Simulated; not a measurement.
# Hf7O16, r2SCAN +U: a self-consistent calculation at fixed positions

Program: an electronic-structure code (development build), plane waves with its own PAW datasets. The cell is a crystal's, with a point defect. It was generated, and needn't be a real material.

## Input

Lengths are in Å, energies in eV and positions fractional. Keys for the starting density, mixing and convergence are left out.

```yaml
crystal:
  lattice:
    - [0.0, 5.1508759, 5.1508759]
    - [5.1508759, 0.0, 5.1508759]
    - [5.1508759, 5.1508759, 0.0]
  atoms:
    - { symbol: Hf, position: [0.0, 0.0, 0.5] }
    - { symbol: Hf, position: [0.0, 0.5, 0.0] }
    - { symbol: Hf, position: [0.0, 0.5, 0.5] }
    - { symbol: Hf, position: [0.5, 0.0, 0.0] }
    - { symbol: Hf, position: [0.5, 0.0, 0.5] }
    - { symbol: Hf, position: [0.5, 0.5, 0.0] }
    - { symbol: Hf, position: [0.5, 0.5, 0.5] }
    - { symbol: O, position: [0.125, 0.125, 0.125] }
    - { symbol: O, position: [0.125, 0.125, 0.625], spin: 1.0 }
    - { symbol: O, position: [0.125, 0.625, 0.125] }
    - { symbol: O, position: [0.125, 0.625, 0.625] }
    - { symbol: O, position: [0.625, 0.125, 0.125], spin: 1.0 }
    - { symbol: O, position: [0.625, 0.125, 0.625] }
    - { symbol: O, position: [0.625, 0.625, 0.125] }
    - { symbol: O, position: [0.625, 0.625, 0.625] }
    - { symbol: O, position: [0.375, 0.375, 0.375] }
    - { symbol: O, position: [0.375, 0.375, 0.875] }
    - { symbol: O, position: [0.375, 0.875, 0.375] }
    - { symbol: O, position: [0.375, 0.875, 0.875] }
    - { symbol: O, position: [0.875, 0.375, 0.375] }
    - { symbol: O, position: [0.875, 0.375, 0.875] }
    - { symbol: O, position: [0.875, 0.875, 0.375] }
    - { symbol: O, position: [0.875, 0.875, 0.875] }
kpoints:
  mp_grid: { grid: [3, 3, 3], shift: [0.0, 0.0, 0.0] }
magnetization:
  spin_polarized: true
scf:
  occupations: { method: fermi_dirac, width: 0.081 }
hamiltonian:
  pseudopotentials: { kind: paw }
  xc: r2scan
  hubbard:
    projectors: all-electron-ortho-atomic
    sites: [{ species: O, l: p, u_eff: 5.32 }]
basis:
  ecutwfc: 500
total_charge: -2
```

## Result

- Free energy: -119198.9998 eV per cell, -5182.5652 eV per atom (its zero depends on the PAW datasets)
- Energy extrapolated to zero smearing: -119198.9996 eV per cell
- Valence electrons: 280
- k-points at the start of the run: 8
- Spin: collinear

Electrons near each atom are the smooth valence density's integral over a sphere (radii in Å: Hf 1.40, O 0.95). The spheres may overlap, only waves up to 11 Å⁻¹ are summed, and the values aren't ionic charges. The spin moments are the program's own, from other spheres that don't overlap.

| Atom | Electrons | Spin moment, μB |
|---|---|---|
| Hf 1 | 23.87 | -0.01 |
| Hf 2 | 23.86 | 0.00 |
| Hf 3 | 23.87 | -0.01 |
| Hf 4 | 23.87 | -0.01 |
| Hf 5 | 23.89 | -0.02 |
| Hf 6 | 23.87 | -0.01 |
| Hf 7 | 23.87 | 0.00 |
| O 8 | 5.81 | 0.01 |
| O 9 | 5.59 | 0.81 |
| O 10 | 5.81 | 0.01 |
| O 11 | 5.91 | 0.01 |
| O 12 | 5.59 | 0.81 |
| O 13 | 5.91 | 0.00 |
| O 14 | 5.91 | 0.01 |
| O 15 | 5.91 | 0.00 |
| O 16 | 5.91 | 0.03 |
| O 17 | 5.91 | 0.02 |
| O 18 | 5.91 | 0.03 |
| O 19 | 5.79 | 0.06 |
| O 20 | 5.91 | 0.02 |
| O 21 | 5.81 | 0.07 |
| O 22 | 5.79 | 0.06 |
| O 23 | 5.81 | 0.07 |

Long-wave Fourier components of the smooth valence density, as its integral over the cell times exp(-iG·r), in electrons:

| h k l | d, Å | Re | Im |
|---|---|---|---|
| 0 0 1 | 5.948 | -22.3 | 0.03 |
| 0 1 0 | 5.948 | -22.7 | 0.35 |
| 1 0 0 | 5.948 | -22.3 | 0.03 |
| 1 1 1 | 5.948 | -22.7 | -0.35 |
| 0 1 1 | 5.151 | -21.8 | 0.00 |
| 1 0 1 | 5.151 | -21.8 | -0.62 |
| 1 1 0 | 5.151 | -21.8 | 0.00 |
| 0 1 -1 | 3.642 | -19.1 | 0.00 |
| 1 0 -1 | 3.642 | -18.5 | 0.00 |
| 1 1 2 | 3.642 | -19.1 | 0.00 |
| 1 -1 0 | 3.642 | -19.1 | 0.00 |
| 1 2 1 | 3.642 | -19.7 | 0.00 |
| 2 1 1 | 3.642 | -19.1 | 0.00 |
| 0 1 2 | 3.106 | -17.3 | 0.24 |

This state isn't known to be the ground state.
